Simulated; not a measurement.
# Br6Gd4, PBE: a self-consistent calculation at fixed positions

Program: an electronic-structure code (development build), plane waves with its own PAW datasets. The cell is a known structure type with other elements put in, then strained and with its atoms displaced. It was generated, and needn't be a real material.

## Input

Lengths are in Å, energies in eV and positions fractional. Keys for the starting density, mixing and convergence are left out.

```yaml
crystal:
  lattice:
    - [-0.000578, 4.014467, 0.00023]
    - [7.849924, -2.008364, 6.0e-05]
    - [-2.984676, 2.007131, -9.289788]
  atoms:
    - { symbol: Br, position: [0.659442, 0.816959, 0.492809] }
    - { symbol: Br, position: [0.329288, 0.205077, 0.504515] }
    - { symbol: Br, position: [0.76044, 0.651086, 0.122859] }
    - { symbol: Br, position: [0.217259, 0.354011, 0.884663] }
    - { symbol: Gd, position: [0.423153, 0.773552, 0.953377] }
    - { symbol: Gd, position: [0.575132, 0.232725, 0.057402] }
    - { symbol: Br, position: [0.975389, 0.640618, 0.731292] }
    - { symbol: Br, position: [0.041117, 0.371499, 0.274448] }
    - { symbol: Gd, position: [0.124249, 0.985595, 0.711477] }
    - { symbol: Gd, position: [0.869497, 0.021701, 0.292483] }
kpoints:
  mp_grid: { grid: [5, 3, 2], shift: [0.0, 0.5, 0.0] }
magnetization:
  spin_polarized: false
scf:
  occupations: { method: fermi_dirac }
  lower_state_search: "off"
hamiltonian:
  pseudopotentials: { kind: paw }
  xc: pbe
basis:
  ecutwfc: 420
```

## Result

- Free energy: -54015.3973 eV per cell, -5401.5397 eV per atom (its zero depends on the PAW datasets)
- Energy extrapolated to zero smearing: -54013.6300 eV per cell
- Valence electrons: 114
- k-points at the start of the run: 16
- Spin: not polarised

Electrons near each atom are the smooth valence density's integral over a sphere (radii in Å: Br 1.40, Gd 1.40). The spheres may overlap, only waves up to 11 Å⁻¹ are summed, and the values aren't ionic charges.

| Atom | Electrons |
|---|---|
| Br 1 | 6.16 |
| Br 2 | 6.14 |
| Br 3 | 6.18 |
| Br 4 | 6.18 |
| Gd 5 | 15.86 |
| Gd 6 | 15.86 |
| Br 7 | 6.17 |
| Br 8 | 6.18 |
| Gd 9 | 15.86 |
| Gd 10 | 15.88 |

Long-wave Fourier components of the smooth valence density, as its integral over the cell times exp(-iG·r), in electrons:

| h k l | d, Å | Re | Im |
|---|---|---|---|
| 0 0 1 | 9.290 | 18.1 | -1.27 |
| 0 1 0 | 7.473 | 25.1 | -0.69 |
| 0 1 -1 | 6.954 | 3.40 | 0.32 |
| 0 1 1 | 5.109 | -24.7 | 1.19 |
| 0 0 2 | 4.645 | -1.00 | -0.43 |
| 0 1 -2 | 4.631 | -5.88 | 0.27 |
| 0 2 -1 | 3.905 | -20.0 | -0.31 |
| 1 -1 1 | 3.857 | -1.67 | -0.14 |
| 1 0 0 | 3.857 | 0.20 | -0.27 |
| 1 -1 0 | 3.737 | 7.82 | 1.37 |
| 0 2 0 | 3.737 | -8.89 | 0.82 |
| 1 0 1 | 3.736 | 3.52 | 1.24 |
| 0 1 2 | 3.495 | -17.3 | 1.04 |
| 0 2 -2 | 3.477 | -32.7 | 0.85 |

This state isn't known to be the ground state.
